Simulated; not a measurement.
# Br6Ru2, a composed functional: a self-consistent calculation at fixed positions

Program: an electronic-structure code (development build), plane waves with its own PAW datasets. The cell is a known structure type with other elements put in, then strained and with its atoms displaced. It was generated, and needn't be a real material.

## Input

Lengths are in Å, energies in eV and positions fractional. Keys for the starting density, mixing and convergence are left out.

```yaml
crystal:
  lattice:
    - [3.09482, 5.414739, -0.019253]
    - [3.148644, -5.445831, 0.017624]
    - [2.082438, 0.010026, -6.002596]
  atoms:
    - { symbol: Br, position: [0.212287, 0.219085, 0.786521] }
    - { symbol: Br, position: [0.785811, 0.771868, 0.214145] }
    - { symbol: Br, position: [0.417919, 0.076006, 0.205657] }
    - { symbol: Br, position: [0.935263, 0.591382, 0.78048] }
    - { symbol: Br, position: [0.56602, 0.916059, 0.779831] }
    - { symbol: Br, position: [0.083469, 0.425243, 0.223066] }
    - { symbol: Ru, position: [0.166007, 0.826544, 0.999335] }
    - { symbol: Ru, position: [0.828324, 0.16365, 0.002042] }
kpoints:
  mp_grid: { grid: [4, 4, 3], shift: [0.5, 0.5, 0.0] }
magnetization:
  spin_polarized: false
scf:
  occupations: { method: fermi_dirac }
  lower_state_search: "off"
hamiltonian:
  pseudopotentials: { kind: paw }
  xc:
    exchange: { pbe: { weight: 1.0, kappa: 1.207, mu: 0.1017 } }
    correlation: lda
basis:
  ecutwfc: 420
```

## Result

- Free energy: -28231.2050 eV per cell, -3528.9006 eV per atom (its zero depends on the PAW datasets)
- Energy extrapolated to zero smearing: -28231.0461 eV per cell
- Valence electrons: 74
- k-points at the start of the run: 24
- Spin: not polarised

Electrons near each atom are the smooth valence density's integral over a sphere (radii in Å: Br 1.40, Ru 1.40). The spheres may overlap, only waves up to 11 Å⁻¹ are summed, and the values aren't ionic charges.

| Atom | Electrons |
|---|---|
| Br 1 | 6.24 |
| Br 2 | 6.25 |
| Br 3 | 6.29 |
| Br 4 | 6.26 |
| Br 5 | 6.24 |
| Br 6 | 6.20 |
| Ru 7 | 15.60 |
| Ru 8 | 15.35 |

Long-wave Fourier components of the smooth valence density, as its integral over the cell times exp(-iG·r), in electrons:

| h k l | d, Å | Re | Im |
|---|---|---|---|
| 0 0 1 | 6.002 | 34.8 | -0.02 |
| 1 -1 0 | 5.430 | -15.3 | -0.16 |
| 0 1 0 | 5.208 | 14.8 | 1.14 |
| 1 0 0 | 5.158 | 15.2 | -0.76 |
| 0 1 1 | 4.647 | 13.0 | 0.80 |
| 1 0 1 | 4.632 | 13.3 | -0.21 |
| 1 -1 1 | 4.040 | -12.5 | -0.48 |
| 1 -1 -1 | 4.013 | -12.1 | -0.10 |
| 0 1 -1 | 3.472 | 11.3 | 0.00 |
| 1 0 -1 | 3.448 | 9.82 | -0.03 |
| 1 -2 0 | 3.101 | -19.5 | 0.85 |
| 1 1 1 | 3.076 | 18.2 | 0.94 |
| 2 -1 0 | 3.069 | -17.9 | -0.02 |
| 0 0 2 | 3.001 | 3.94 | -0.48 |

This state isn't known to be the ground state.
